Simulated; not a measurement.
# Ga4Sr4Sn4, r2SCAN: a self-consistent calculation at fixed positions

Program: an electronic-structure code (development build), plane waves with its own PAW datasets. The cell matches entry 1539879 of the Crystallography Open Database, at 1.008 times its volume per atom.

## Input

Lengths are in Å, energies in eV and positions fractional. Keys for the starting density, mixing and convergence are left out.

```yaml
crystal:
  lattice:
    - [4.564597, 0.0, 0.0]
    - [-2.282298, 3.953059, 0.0]
    - [0.0, 0.0, 18.715649]
  atoms:
    - { symbol: Ga, position: [0.3333, 0.6667, 0.1617] }
    - { symbol: Ga, position: [0.6666, 0.3333, 0.6617] }
    - { symbol: Ga, position: [0.3333, 0.6667, 0.3383] }
    - { symbol: Ga, position: [0.6667, 0.3334, 0.8383] }
    - { symbol: Sr, position: [0.0, 0.0, 0.0] }
    - { symbol: Sr, position: [0.0, 0.0, 0.5] }
    - { symbol: Sn, position: [0.3333, 0.6667, 0.6162] }
    - { symbol: Sn, position: [0.6666, 0.3333, 0.1162] }
    - { symbol: Sn, position: [0.3333, 0.6667, 0.8838] }
    - { symbol: Sn, position: [0.6667, 0.3334, 0.3838] }
    - { symbol: Sr, position: [0.0, 0.0, 0.25] }
    - { symbol: Sr, position: [0.0, 0.0, 0.75] }
kpoints:
  mp_grid: { grid: [5, 5, 1], shift: [0.0, 0.0, 0.5] }
magnetization:
  spin_polarized: false
scf:
  occupations: { method: fermi_dirac }
  lower_state_search: "off"
hamiltonian:
  pseudopotentials: { kind: paw }
  xc: r2scan
basis:
  ecutwfc: 500
```

## Result

- Free energy: -53543.6774 eV per cell, -4461.9731 eV per atom (its zero depends on the PAW datasets)
- Energy extrapolated to zero smearing: -53543.6517 eV per cell
- Valence electrons: 148
- k-points at the start of the run: 9
- Spin: not polarised

Electrons near each atom are the smooth valence density's integral over a sphere (radii in Å: Ga 1.40, Sr 1.40, Sn 1.40). The spheres may overlap, only waves up to 11 Å⁻¹ are summed, and the values aren't ionic charges.

| Atom | Electrons |
|---|---|
| Ga 1 | 11.97 |
| Ga 2 | 11.97 |
| Ga 3 | 11.97 |
| Ga 4 | 11.97 |
| Sr 5 | 7.97 |
| Sr 6 | 7.97 |
| Sn 7 | 12.33 |
| Sn 8 | 12.33 |
| Sn 9 | 12.33 |
| Sn 10 | 12.33 |
| Sr 11 | 8.12 |
| Sr 12 | 8.12 |

Long-wave Fourier components of the smooth valence density, as its integral over the cell times exp(-iG·r), in electrons:

| h k l | d, Å | Re | Im |
|---|---|---|---|
| 0 0 2 | 9.358 | -16.4 | 0.00 |
| 0 0 4 | 4.679 | -41.6 | 0.00 |
| 1 0 0 | 3.953 | -16.8 | -0.01 |
| 0 1 0 | 3.953 | -16.8 | 0.01 |
| 1 -1 0 | 3.953 | -16.8 | -0.01 |
| 1 0 1 | 3.868 | -7.43 | 0.00 |
| 1 0 -1 | 3.868 | 7.42 | 0.00 |
| 0 1 1 | 3.868 | 7.43 | 0.00 |
| 0 1 -1 | 3.868 | -7.42 | 0.00 |
| 1 -1 1 | 3.868 | 7.42 | 0.00 |
| 1 -1 -1 | 3.868 | -7.42 | 0.00 |
| 0 1 2 | 3.642 | 6.71 | -0.01 |
| 0 1 -2 | 3.642 | 6.72 | 0.01 |
| 1 0 2 | 3.642 | 6.71 | 0.01 |

This state isn't known to be the ground state.
